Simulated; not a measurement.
# MnRu6SBa2, r2SCAN: a self-consistent calculation at fixed positions

Program: an electronic-structure code (development build), plane waves with its own PAW datasets. The cell is a known structure type with other elements put in, at an estimated volume. It was generated, and needn't be a real material.

## Input

Lengths are in Å, energies in eV and positions fractional. Keys for the starting density, mixing and convergence are left out.

```yaml
crystal:
  lattice:
    - [0.0, 4.395816, 4.395816]
    - [4.395816, 0.0, 4.395816]
    - [4.395816, 4.395816, 0.0]
  atoms:
    - { symbol: Mn, position: [0.0, 0.0, 0.0] }
    - { symbol: Ru, position: [0.7357, 0.2643, 0.2643] }
    - { symbol: Ru, position: [0.2643, 0.7357, 0.2643] }
    - { symbol: Ru, position: [0.2643, 0.7357, 0.7357] }
    - { symbol: Ru, position: [0.7357, 0.2643, 0.7357] }
    - { symbol: Ru, position: [0.2643, 0.2643, 0.7357] }
    - { symbol: Ru, position: [0.7357, 0.7357, 0.2643] }
    - { symbol: S, position: [0.5, 0.5, 0.5] }
    - { symbol: Ba, position: [0.25, 0.25, 0.25] }
    - { symbol: Ba, position: [0.75, 0.75, 0.75] }
kpoints:
  mp_grid: { grid: [4, 4, 4], shift: [0.0, 0.0, 0.0] }
magnetization:
  spin_polarized: false
scf:
  occupations: { method: fermi_dirac }
  lower_state_search: "off"
hamiltonian:
  pseudopotentials: { kind: paw }
  xc: r2scan
basis:
  ecutwfc: 500
```

## Result

- Free energy: -52074.9913 eV per cell, -5207.4991 eV per atom (its zero depends on the PAW datasets)
- Energy extrapolated to zero smearing: -52074.8534 eV per cell
- Valence electrons: 137
- k-points at the start of the run: 8
- Spin: not polarised

Electrons near each atom are the smooth valence density's integral over a sphere (radii in Å: Mn 1.40, Ru 1.40, S 1.32, Ba 1.40). The spheres may overlap, only waves up to 11 Å⁻¹ are summed, and the values aren't ionic charges.

| Atom | Electrons |
|---|---|
| Mn 1 | 15.56 |
| Ru 2 | 15.48 |
| Ru 3 | 15.48 |
| Ru 4 | 15.48 |
| Ru 5 | 15.48 |
| Ru 6 | 15.48 |
| Ru 7 | 15.48 |
| S 8 | 7.76 |
| Ba 9 | 7.61 |
| Ba 10 | 7.61 |

Long-wave Fourier components of the smooth valence density, as its integral over the cell times exp(-iG·r), in electrons:

| h k l | d, Å | Re | Im |
|---|---|---|---|
| 0 0 1 | 5.076 | 1.43 | 0.00 |
| 0 1 0 | 5.076 | 1.43 | 0.00 |
| 1 0 0 | 5.076 | 1.43 | 0.00 |
| 1 1 1 | 5.076 | 1.43 | 0.00 |
| 0 1 1 | 4.396 | 30.0 | 0.00 |
| 1 0 1 | 4.396 | 30.0 | 0.00 |
| 1 1 0 | 4.396 | 30.0 | 0.00 |
| 0 1 -1 | 3.108 | 1.29 | 0.00 |
| 1 0 -1 | 3.108 | 1.29 | 0.00 |
| 1 1 2 | 3.108 | 1.29 | 0.00 |
| 1 2 1 | 3.108 | 1.29 | 0.00 |
| 1 -1 0 | 3.108 | 1.29 | 0.00 |
| 2 1 1 | 3.108 | 1.29 | 0.00 |
| 0 1 2 | 2.651 | 9.06 | 0.00 |

This state isn't known to be the ground state.
